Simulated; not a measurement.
# Au4Na2, PBE: a self-consistent calculation at fixed positions

Program: an electronic-structure code (development build), plane waves with its own PAW datasets. The cell is a known structure type with other elements put in, then strained and with its atoms displaced. It was generated, and needn't be a real material.

## Input

Lengths are in Å, energies in eV and positions fractional. Keys for the starting density, mixing and convergence are left out.

```yaml
crystal:
  lattice:
    - [-0.011317, 4.631833, -0.04756]
    - [3.560947, -2.365216, 3.658389]
    - [3.698117, 2.347451, -3.795531]
  atoms:
    - { symbol: Au, position: [0.365918, 0.238546, 0.066184] }
    - { symbol: Au, position: [0.367726, 0.909779, 0.68634] }
    - { symbol: Au, position: [0.659018, 0.080681, 0.261981] }
    - { symbol: Au, position: [0.641148, 0.78921, 0.934145] }
    - { symbol: Na, position: [0.998316, 0.68418, 0.295185] }
    - { symbol: Na, position: [0.03575, 0.296015, 0.711169] }
kpoints:
  mp_grid: { grid: [5, 4, 4], shift: [0.0, 0.5, 0.0] }
magnetization:
  spin_polarized: false
scf:
  occupations: { method: fermi_dirac }
  lower_state_search: "off"
hamiltonian:
  pseudopotentials: { kind: paw }
  xc: pbe
basis:
  ecutwfc: 420
```

## Result

- Free energy: -55569.0508 eV per cell, -9261.5085 eV per atom (its zero depends on the PAW datasets)
- Energy extrapolated to zero smearing: -55569.0184 eV per cell
- Valence electrons: 94
- k-points at the start of the run: 40
- Spin: not polarised

Electrons near each atom are the smooth valence density's integral over a sphere (radii in Å: Au 1.40, Na 1.40). The spheres may overlap, only waves up to 11 Å⁻¹ are summed, and the values aren't ionic charges.

| Atom | Electrons |
|---|---|
| Au 1 | 17.93 |
| Au 2 | 18.06 |
| Au 3 | 18.32 |
| Au 4 | 18.15 |
| Na 5 | 8.35 |
| Na 6 | 8.36 |

Long-wave Fourier components of the smooth valence density, as its integral over the cell times exp(-iG·r), in electrons:

| h k l | d, Å | Re | Im |
|---|---|---|---|
| 0 0 1 | 5.285 | 17.9 | -1.16 |
| 0 1 0 | 5.083 | 26.9 | 0.04 |
| 1 -1 1 | 3.964 | 11.9 | 3.74 |
| 1 -1 0 | 3.913 | -11.1 | 4.75 |
| 1 0 1 | 3.894 | -1.85 | 2.88 |
| 1 0 0 | 3.889 | -21.1 | 0.27 |
| 0 1 -1 | 3.700 | 11.0 | -3.34 |
| 0 1 1 | 3.627 | -11.2 | -2.41 |
| 1 -1 2 | 2.736 | 19.7 | 0.97 |
| 1 0 2 | 2.698 | -29.0 | 3.14 |
| 1 0 -1 | 2.693 | -23.5 | 3.76 |
| 1 -1 -1 | 2.686 | 28.6 | 0.18 |
| 1 -2 1 | 2.685 | 31.4 | 0.81 |
| 1 -2 0 | 2.655 | -12.9 | 8.06 |

This state isn't known to be the ground state.
